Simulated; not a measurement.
# C2H4Se2F2, a composed functional: a self-consistent calculation at fixed positions

Program: an electronic-structure code (development build), plane waves with its own PAW datasets. The cell is a known structure type with other elements put in, at an estimated volume. It was generated, and needn't be a real material.

## Input

Lengths are in Å, energies in eV and positions fractional. Keys for the starting density, mixing and convergence are left out.

```yaml
crystal:
  lattice:
    - [6.782464, 0.0, 0.0]
    - [0.0, 4.15681, 0.0]
    - [-1.571965, 0.0, 4.779765]
  atoms:
    - { symbol: C, position: [0.1916, 0.8602, 0.3506] }
    - { symbol: C, position: [0.8084, 0.3602, 0.6494] }
    - { symbol: H, position: [0.15, 0.6089, 0.292] }
    - { symbol: H, position: [0.85, 0.1089, 0.708] }
    - { symbol: H, position: [0.265, 0.894, 0.572] }
    - { symbol: H, position: [0.735, 0.394, 0.428] }
    - { symbol: Se, position: [0.3661, 0.9939, 0.1699] }
    - { symbol: Se, position: [0.6339, 0.4939, 0.8301] }
    - { symbol: F, position: [0.014, 0.0425, 0.2628] }
    - { symbol: F, position: [0.986, 0.5425, 0.7372] }
kpoints:
  mp_grid: { grid: [3, 4, 4], shift: [0.0, 0.0, 0.0] }
magnetization:
  spin_polarized: false
scf:
  occupations: { method: tetrahedron }
  lower_state_search: "off"
hamiltonian:
  pseudopotentials: { kind: paw }
  xc: { exchange: { b88: 0.12, rpbe: 0.88 }, correlation: pbe }
basis:
  ecutwfc: 420
```

## Result

- Free energy: -13136.3387 eV per cell, -1313.6339 eV per atom (its zero depends on the PAW datasets)
- Valence electrons: 58
- k-points at the start of the run: 21
- Spin: not polarised

Electrons near each atom are the smooth valence density's integral over a sphere (radii in Å: C 1.06, H 0.66, Se 1.40, F 0.96). The spheres may overlap, only waves up to 11 Å⁻¹ are summed, and the values aren't ionic charges.

| Atom | Electrons |
|---|---|
| C 1 | 4.88 |
| C 2 | 4.88 |
| H 3 | 0.87 |
| H 4 | 0.87 |
| H 5 | 0.90 |
| H 6 | 0.90 |
| Se 7 | 15.14 |
| Se 8 | 15.14 |
| F 9 | 6.84 |
| F 10 | 6.84 |

Long-wave Fourier components of the smooth valence density, as its integral over the cell times exp(-iG·r), in electrons:

| h k l | d, Å | Re | Im |
|---|---|---|---|
| 1 0 0 | 6.443 | -2.77 | 0.00 |
| 0 0 1 | 4.780 | 6.32 | 0.00 |
| 1 0 -1 | 4.585 | 12.6 | 0.00 |
| 1 1 0 | 3.493 | 5.76 | -21.8 |
| 1 -1 0 | 3.493 | -5.76 | -21.8 |
| 1 0 1 | 3.368 | -29.8 | 0.00 |
| 2 0 0 | 3.221 | 3.12 | 0.00 |
| 2 0 -1 | 3.169 | -12.5 | 0.00 |
| 0 1 1 | 3.137 | 1.33 | -31.1 |
| 0 1 -1 | 3.137 | -1.33 | 31.1 |
| 1 1 -1 | 3.080 | -0.80 | -7.62 |
| 1 -1 -1 | 3.080 | 0.80 | -7.62 |
| 1 1 1 | 2.617 | -4.16 | -3.27 |
| 1 -1 1 | 2.617 | 4.16 | -3.27 |

This state isn't known to be the ground state.
